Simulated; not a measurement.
# F11NaZr2Ag, r2SCAN: a self-consistent calculation at fixed positions

Program: an electronic-structure code (development build), plane waves with its own PAW datasets. The cell matches entry 1509316 of the Crystallography Open Database, at 1.043 times its volume per atom.

## Input

Lengths are in Å, energies in eV and positions fractional. Keys for the starting density, mixing and convergence are left out.

```yaml
crystal:
  lattice:
    - [7.919222, 0.0, 0.0]
    - [-0.666395, 5.741917, 0.0]
    - [-2.175286, -1.910582, 5.157219]
  atoms:
    - { symbol: F, position: [0.3462, 0.7313, 0.6012] }
    - { symbol: F, position: [0.6538, 0.2687, 0.3988] }
    - { symbol: F, position: [0.0108, 0.3366, 0.3448] }
    - { symbol: F, position: [0.9892, 0.6634, 0.6552] }
    - { symbol: Na, position: [0.0, 0.0, 0.0] }
    - { symbol: F, position: [0.5, 0.5, 0.0] }
    - { symbol: F, position: [0.3136, 0.222, 0.519] }
    - { symbol: F, position: [0.6864, 0.778, 0.481] }
    - { symbol: Zr, position: [0.2311, 0.5042, 0.7359] }
    - { symbol: Zr, position: [0.7689, 0.4958, 0.2641] }
    - { symbol: F, position: [0.1106, 0.2627, 0.8416] }
    - { symbol: F, position: [0.8894, 0.7373, 0.1584] }
    - { symbol: F, position: [0.7144, 0.204, 0.9431] }
    - { symbol: F, position: [0.2856, 0.796, 0.0569] }
    - { symbol: Ag, position: [0.5, 0.0, 0.5] }
kpoints:
  mp_grid: { grid: [3, 4, 4], shift: [0.5, 0.0, 0.5] }
magnetization:
  spin_polarized: false
scf:
  occupations: { method: fermi_dirac }
  lower_state_search: "off"
hamiltonian:
  pseudopotentials: { kind: paw }
  xc: r2scan
basis:
  ecutwfc: 500
```

## Result

- Free energy: -26408.1788 eV per cell, -1760.5453 eV per atom (its zero depends on the PAW datasets)
- Energy extrapolated to zero smearing: -26408.1070 eV per cell
- Valence electrons: 129
- k-points at the start of the run: 24
- Spin: not polarised

Electrons near each atom are the smooth valence density's integral over a sphere (radii in Å: F 0.96, Na 1.40, Zr 1.40, Ag 1.40). The spheres may overlap, only waves up to 11 Å⁻¹ are summed, and the values aren't ionic charges.

| Atom | Electrons |
|---|---|
| F 1 | 6.75 |
| F 2 | 6.75 |
| F 3 | 6.78 |
| F 4 | 6.78 |
| Na 5 | 8.28 |
| F 6 | 6.78 |
| F 7 | 6.74 |
| F 8 | 6.74 |
| Zr 9 | 10.25 |
| Zr 10 | 10.25 |
| F 11 | 6.76 |
| F 12 | 6.76 |
| F 13 | 6.75 |
| F 14 | 6.75 |
| Ag 15 | 17.83 |

Long-wave Fourier components of the smooth valence density, as the integral over the cell of the density times exp(-iG·r), in electrons:

| h k l | d, Å | Re | Im |
|---|---|---|---|
| 1 0 0 | 7.142 | -5.45 | 0.00 |
| 1 0 -1 | 5.388 | -3.42 | 0.00 |
| 0 1 0 | 5.384 | -3.54 | 0.00 |
| 0 0 1 | 5.157 | -14.6 | 0.00 |
| 1 -1 0 | 4.913 | -14.4 | 0.00 |
| 0 1 -1 | 4.609 | -6.78 | 0.00 |
| 1 1 -1 | 4.204 | 56.5 | 0.00 |
| 1 1 0 | 3.870 | -8.38 | 0.00 |
| 2 0 -1 | 3.766 | -9.87 | 0.00 |
| 1 -1 1 | 3.609 | 3.04 | 0.00 |
| 2 0 0 | 3.571 | 4.44 | 0.00 |
| 1 0 1 | 3.536 | 42.7 | 0.00 |
| 1 -1 -1 | 3.508 | 36.5 | 0.00 |
| 2 -1 0 | 3.380 | 37.3 | 0.00 |

This state isn't known to be the ground state.
